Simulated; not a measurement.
# CsF, Hartree-Fock: a self-consistent calculation at fixed positions

Program: an electronic-structure code (development build), plane waves with its own PAW datasets. The cell is a known structure type with other elements put in, at an estimated volume. It was generated, and needn't be a real material.

## Input

Lengths are in Å, energies in eV and positions fractional. Keys for the starting density, mixing and convergence are left out.

```yaml
crystal:
  lattice:
    - [0.0, 3.237741, 3.237741]
    - [3.237741, 0.0, 3.237741]
    - [3.237741, 3.237741, 0.0]
  atoms:
    - { symbol: Cs, position: [0.0, 0.0, 0.0] }
    - { symbol: F, position: [0.5, 0.5, 0.5] }
kpoints:
  mp_grid: { grid: [3, 3, 3], shift: [0, 0, 0] }
magnetization:
  spin_polarized: false
scf:
  occupations: { method: gaussian, width: 0.0227 }
hamiltonian:
  pseudopotentials: { kind: paw }
  xc: hf
basis:
  ecutwfc: 420
```

## Result

The hybrid ran on the mesh above. Its free energy and density were then corrected to a 5×5×5 mesh, by adding the change that a PBE run showed between the two meshes.

- Free energy: -6408.0151 eV per cell, -3204.0076 eV per atom (its zero depends on the PAW datasets)
- Valence electrons: 16
- k-points at the start of the run: 4
- Spin: not polarised

Electrons near each atom are the smooth valence density's integral over a sphere (radii in Å: Cs 1.40, F 0.96). The spheres may overlap, only waves up to 11 Å⁻¹ are summed, and the values aren't ionic charges.

| Atom | Electrons |
|---|---|
| Cs 1 | 6.65 |
| F 2 | 6.77 |

Long-wave Fourier components of the smooth valence density, as its integral over the cell times exp(-iG·r), in electrons:

| h k l | d, Å | Re | Im |
|---|---|---|---|
| 0 1 0 | 3.739 | -2.01 | 0.00 |
| 1 0 0 | 3.739 | -2.01 | 0.00 |
| 1 1 1 | 3.739 | -2.01 | 0.00 |
| 0 0 1 | 3.739 | -2.01 | 0.00 |
| 0 1 1 | 3.238 | 9.42 | 0.00 |
| 1 0 1 | 3.238 | 9.42 | 0.00 |
| 1 1 0 | 3.238 | 9.42 | 0.00 |
| 0 1 -1 | 2.289 | 5.93 | 0.00 |
| 1 0 -1 | 2.289 | 5.93 | 0.00 |
| 1 1 2 | 2.289 | 5.93 | 0.00 |
| 1 2 1 | 2.289 | 5.93 | 0.00 |
| 1 -1 0 | 2.289 | 5.93 | 0.00 |
| 2 1 1 | 2.289 | 5.93 | 0.00 |
| 0 1 2 | 1.952 | -3.40 | 0.00 |

This state isn't known to be the ground state.
